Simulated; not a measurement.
# Ti4O6, r2SCAN0: a self-consistent calculation at fixed positions

Program: an electronic-structure code (development build), plane waves with its own PAW datasets. The cell is strained, with displaced atoms. It was generated, and needn't be a real material.

## Input

Lengths are in Å, energies in eV and positions fractional. Keys for the starting density, mixing and convergence are left out.

```yaml
crystal:
  lattice:
    - [5.36126032, -0.01675592, 0.00971609]
    - [2.91925646, 4.46903454, -0.00388148]
    - [2.93592935, 1.56589973, 4.24482596]
  atoms:
    - { symbol: Ti, position: [0.09305877, 0.10056849, 0.09422973] }
    - { symbol: Ti, position: [0.40217329, 0.4032824, 0.38343532] }
    - { symbol: Ti, position: [0.90525645, 0.89095254, 0.90339739] }
    - { symbol: Ti, position: [0.61392419, 0.60215227, 0.59744874] }
    - { symbol: O, position: [0.70704608, 0.7822235, 0.25876519] }
    - { symbol: O, position: [0.27298415, 0.68380603, 0.79369879] }
    - { symbol: O, position: [0.80172171, 0.24723683, 0.69322553] }
    - { symbol: O, position: [0.28887035, 0.20156019, 0.7480973] }
    - { symbol: O, position: [0.74938226, 0.30957226, 0.19063625] }
    - { symbol: O, position: [0.18991823, 0.74956153, 0.30030791] }
kpoints:
  mp_grid: { grid: [3, 3, 3], shift: [0, 0, 0] }
magnetization:
  spin_polarized: false
scf:
  occupations: { method: methfessel_paxton, width: 0.015 }
hamiltonian:
  pseudopotentials: { kind: paw }
  xc: r2scan0
basis:
  ecutwfc: 500
```

## Result

The hybrid ran on the mesh above. Its free energy and density were then corrected to a 4×4×4 mesh, by adding the change that an r2SCAN run showed between the two meshes.

- Free energy: -13404.6642 eV per cell, -1340.4664 eV per atom (its zero depends on the PAW datasets)
- Valence electrons: 84
- k-points at the start of the run: 14
- Spin: not polarised

Electrons near each atom are the smooth valence density's integral over a sphere (radii in Å: Ti 1.40, O 0.95). The spheres may overlap, only waves up to 11 Å⁻¹ are summed, and the values aren't ionic charges.

| Atom | Electrons |
|---|---|
| Ti 1 | 15.90 |
| Ti 2 | 15.58 |
| Ti 3 | 15.07 |
| Ti 4 | 16.34 |
| O 5 | 6.55 |
| O 6 | 6.46 |
| O 7 | 6.42 |
| O 8 | 6.39 |
| O 9 | 6.56 |
| O 10 | 6.48 |

Long-wave Fourier components of the smooth valence density, as its integral over the cell times exp(-iG·r), in electrons:

| h k l | d, Å | Re | Im |
|---|---|---|---|
| 1 1 1 | 4.473 | 2.44 | -0.21 |
| 0 0 1 | 4.243 | 0.31 | -0.61 |
| 1 0 0 | 4.204 | 0.97 | 0.88 |
| 0 1 0 | 4.201 | -1.71 | 0.65 |
| 1 0 1 | 3.719 | 19.4 | -0.67 |
| 1 1 0 | 3.698 | 19.1 | -0.92 |
| 0 1 1 | 3.692 | 19.0 | 0.24 |
| 1 1 2 | 2.692 | -29.3 | -1.97 |
| 2 1 1 | 2.675 | -29.2 | -1.54 |
| 1 2 1 | 2.663 | -29.2 | -0.82 |
| 0 1 -1 | 2.573 | 16.4 | -1.44 |
| 1 0 -1 | 2.565 | 16.5 | -0.73 |
| 1 -1 0 | 2.554 | 18.1 | -0.44 |
| 2 1 2 | 2.307 | 1.31 | -0.72 |

This state isn't known to be the ground state.
